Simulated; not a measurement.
# C6Lu5LaB2, BLYP: a self-consistent calculation at fixed positions

Program: an electronic-structure code (development build), plane waves with its own PAW datasets. The cell is a crystal's, with a point defect. It was generated, and needn't be a real material.

## Input

Lengths are in Å, energies in eV and positions fractional. Keys for the starting density, mixing and convergence are left out.

```yaml
crystal:
  lattice:
    - [2.507834, 2.530187, 0.00294]
    - [2.539056, -2.561212, 0.045283]
    - [-0.151797, 0.132451, -15.879305]
  atoms:
    - { symbol: C, position: [0.581269, 0.389392, 0.755741] }
    - { symbol: C, position: [0.381096, 0.616253, 0.244152] }
    - { symbol: Lu, position: [0.549527, 0.4718, 0.60666] }
    - { symbol: Lu, position: [0.36622, 0.556938, 0.104839] }
    - { symbol: Lu, position: [0.428829, 0.578758, 0.391228] }
    - { symbol: La, position: [0.598565, 0.451433, 0.892555] }
    - { symbol: C, position: [0.085153, 0.892198, 0.593612] }
    - { symbol: C, position: [0.93212, 0.082393, 0.092971] }
    - { symbol: C, position: [0.905161, 0.119985, 0.419047] }
    - { symbol: C, position: [0.059268, 0.847784, 0.91523] }
    - { symbol: B, position: [0.016164, 0.013465, 0.499088] }
    - { symbol: B, position: [0.018385, 0.996852, 0.996495] }
    - { symbol: Lu, position: [0.088619, 0.89181, 0.75556] }
    - { symbol: Lu, position: [0.935609, 0.122921, 0.247693] }
kpoints:
  mp_grid: { grid: [5, 5, 2], shift: [0.0, 0.0, 0.5] }
magnetization:
  spin_polarized: false
scf:
  occupations: { method: fermi_dirac }
  lower_state_search: "off"
hamiltonian:
  pseudopotentials: { kind: paw }
  xc: blyp
basis:
  ecutwfc: 420
```

## Result

- Free energy: -81875.5635 eV per cell, -5848.2545 eV per atom (its zero depends on the PAW datasets)
- Energy extrapolated to zero smearing: -81875.5369 eV per cell
- Valence electrons: 166
- k-points at the start of the run: 25
- Spin: not polarised

Electrons near each atom are the smooth valence density's integral over a sphere (radii in Å: C 1.06, Lu 1.40, La 1.40, B 1.15). The spheres may overlap, only waves up to 11 Å⁻¹ are summed, and the values aren't ionic charges.

| Atom | Electrons |
|---|---|
| C 1 | 3.86 |
| C 2 | 3.80 |
| Lu 3 | 23.03 |
| Lu 4 | 23.12 |
| Lu 5 | 22.99 |
| La 6 | 8.76 |
| C 7 | 3.91 |
| C 8 | 3.91 |
| C 9 | 4.07 |
| C 10 | 4.27 |
| B 11 | 3.56 |
| B 12 | 3.62 |
| Lu 13 | 23.00 |
| Lu 14 | 23.01 |

Long-wave Fourier components of the smooth valence density, as its integral over the cell times exp(-iG·r), in electrons:

| h k l | d, Å | Re | Im |
|---|---|---|---|
| 0 0 1 | 15.876 | -9.15 | -8.57 |
| 0 0 2 | 7.938 | -24.3 | -12.8 |
| 0 0 3 | 5.292 | 3.08 | -12.3 |
| 0 0 4 | 3.969 | -16.7 | -8.32 |
| 0 1 0 | 3.606 | -22.3 | 10.1 |
| 1 0 0 | 3.562 | -9.51 | -16.5 |
| 0 1 -1 | 3.535 | 22.1 | -6.21 |
| 0 1 1 | 3.497 | -2.46 | 8.47 |
| 1 0 -1 | 3.477 | 17.3 | -10.2 |
| 1 0 1 | 3.474 | 12.3 | -4.28 |
| 0 1 -2 | 3.314 | -23.8 | -9.71 |
| 1 0 -2 | 3.252 | -28.3 | -9.30 |
| 0 1 2 | 3.252 | -33.4 | 17.0 |
| 1 0 2 | 3.248 | -33.7 | 8.83 |

This state isn't known to be the ground state.
